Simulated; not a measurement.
# N2, a composed functional: a self-consistent calculation at fixed positions

Program: an electronic-structure code (development build), plane waves with its own PAW datasets. The cell is a known structure type with other elements put in, at an estimated volume. It was generated, and needn't be a real material.

## Input

Lengths are in Å, energies in eV and positions fractional. Keys for the starting density, mixing and convergence are left out.

```yaml
crystal:
  lattice:
    - [1.231044, 2.132229, 0.0]
    - [-1.231044, 2.132229, 0.0]
    - [0.0, 0.0, 3.902753]
  atoms:
    - { symbol: "N", position: [0.3333, 0.3334, 0.25] }
    - { symbol: "N", position: [0.6666, 0.6667, 0.75] }
kpoints:
  mp_grid: { grid: [8, 8, 5], shift: [0.0, 0.0, 0.5] }
magnetization:
  spin_polarized: false
scf:
  occupations: { method: methfessel_paxton, width: 0.2642 }
  lower_state_search: "off"
hamiltonian:
  pseudopotentials: { kind: paw }
  xc:
    exchange: { pbe: { weight: 1.0, kappa: 1.101, mu: 0.1675 } }
    correlation: { pbe: { weight: 1.0, beta: 0.0361 } }
basis:
  ecutwfc: 420
```

## Result

- Free energy: -756.1038 eV per cell, -378.0519 eV per atom (its zero depends on the PAW datasets)
- Energy extrapolated to zero smearing: -756.1041 eV per cell
- Valence electrons: 10
- k-points at the start of the run: 63
- Spin: not polarised

Electrons near each atom are the smooth valence density's integral over a sphere (radii in Å: N 1.02). The spheres may overlap, only waves up to 11 Å⁻¹ are summed, and the values aren't ionic charges.

| Atom | Electrons |
|---|---|
| N 1 | 4.05 |
| N 2 | 4.05 |

Long-wave Fourier components of the smooth valence density, as its integral over the cell times exp(-iG·r), in electrons:

| h k l | d, Å | Re | Im |
|---|---|---|---|
| 0 1 0 | 2.132 | -2.05 | 0.00 |
| 1 0 0 | 2.132 | -2.05 | 0.00 |
| 1 1 0 | 2.132 | -2.05 | 0.00 |
| 0 0 2 | 1.951 | -3.54 | 0.00 |
| 0 1 1 | 1.871 | -2.83 | 0.00 |
| 0 1 -1 | 1.871 | 2.83 | 0.00 |
| 1 0 1 | 1.871 | -2.83 | 0.00 |
| 1 0 -1 | 1.871 | 2.83 | 0.00 |
| 1 1 1 | 1.871 | 2.83 | 0.00 |
| 1 1 -1 | 1.871 | -2.83 | 0.00 |
| 0 1 2 | 1.440 | 0.87 | 0.00 |
| 0 1 -2 | 1.440 | 0.87 | 0.00 |
| 1 0 2 | 1.440 | 0.87 | 0.00 |
| 1 0 -2 | 1.440 | 0.87 | 0.00 |

This state isn't known to be the ground state.
